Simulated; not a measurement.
# Fe2Si4Er4, PBE: a self-consistent calculation at fixed positions

Program: an electronic-structure code (development build), plane waves with its own PAW datasets. The cell is strained, with displaced atoms. It was generated, and needn't be a real material.

## Input

Lengths are in Å, energies in eV and positions fractional. Keys for the starting density, mixing and convergence are left out.

```yaml
crystal:
  lattice:
    - [0.033282, 4.253381, 0.08901]
    - [5.313428, -2.084674, -0.098856]
    - [-0.385904, 1.935386, -8.933751]
  atoms:
    - { symbol: Fe, position: [0.282201, 0.934361, 0.369626] }
    - { symbol: Fe, position: [0.746999, 0.078706, 0.631917] }
    - { symbol: Si, position: [0.373387, 0.281453, 0.557371] }
    - { symbol: Si, position: [0.633916, 0.733591, 0.431029] }
    - { symbol: Si, position: [0.481517, 0.859744, 0.876282] }
    - { symbol: Si, position: [0.516368, 0.126431, 0.116191] }
    - { symbol: Er, position: [0.990251, 0.669555, 0.685669] }
    - { symbol: Er, position: [0.987036, 0.327974, 0.32116] }
    - { symbol: Er, position: [0.187726, 0.286048, 0.896512] }
    - { symbol: Er, position: [0.803407, 0.739641, 0.106915] }
kpoints:
  mp_grid: { grid: [5, 4, 2], shift: [0.5, 0.0, 0.0] }
magnetization:
  spin_polarized: false
scf:
  occupations: { method: fermi_dirac }
  lower_state_search: "off"
hamiltonian:
  pseudopotentials: { kind: paw }
  xc: pbe
basis:
  ecutwfc: 420
```

## Result

- Free energy: -59853.5963 eV per cell, -5985.3596 eV per atom (its zero depends on the PAW datasets)
- Energy extrapolated to zero smearing: -59852.4171 eV per cell
- Valence electrons: 136
- k-points at the start of the run: 22
- Spin: not polarised

Electrons near each atom are the smooth valence density's integral over a sphere (radii in Å: Fe 1.40, Si 1.40, Er 1.40). The spheres may overlap, only waves up to 11 Å⁻¹ are summed, and the values aren't ionic charges.

| Atom | Electrons |
|---|---|
| Fe 1 | 15.69 |
| Fe 2 | 15.61 |
| Si 3 | 3.38 |
| Si 4 | 3.39 |
| Si 5 | 3.38 |
| Si 6 | 3.37 |
| Er 7 | 20.01 |
| Er 8 | 20.02 |
| Er 9 | 19.99 |
| Er 10 | 20.01 |

Long-wave Fourier components of the smooth valence density, as its integral over the cell times exp(-iG·r), in electrons:

| h k l | d, Å | Re | Im |
|---|---|---|---|
| 0 0 1 | 8.976 | -6.60 | 0.00 |
| 0 1 0 | 5.327 | 5.21 | -0.55 |
| 0 1 -1 | 4.651 | -12.0 | 4.03 |
| 0 1 1 | 4.514 | -9.53 | -0.99 |
| 0 0 2 | 4.488 | -13.3 | 1.11 |
| 1 0 0 | 3.917 | 36.1 | 3.06 |
| 1 -1 0 | 3.859 | -0.82 | 3.03 |
| 1 0 1 | 3.832 | -0.85 | 1.45 |
| 1 -1 1 | 3.817 | 33.7 | 2.98 |
| 0 1 -2 | 3.491 | -29.0 | 0.79 |
| 1 0 -1 | 3.388 | -4.11 | -3.32 |
| 0 1 2 | 3.376 | 42.1 | -3.68 |
| 1 -1 -1 | 3.324 | 32.9 | 1.03 |
| 1 -1 2 | 3.245 | 1.55 | -2.17 |

This state isn't known to be the ground state.
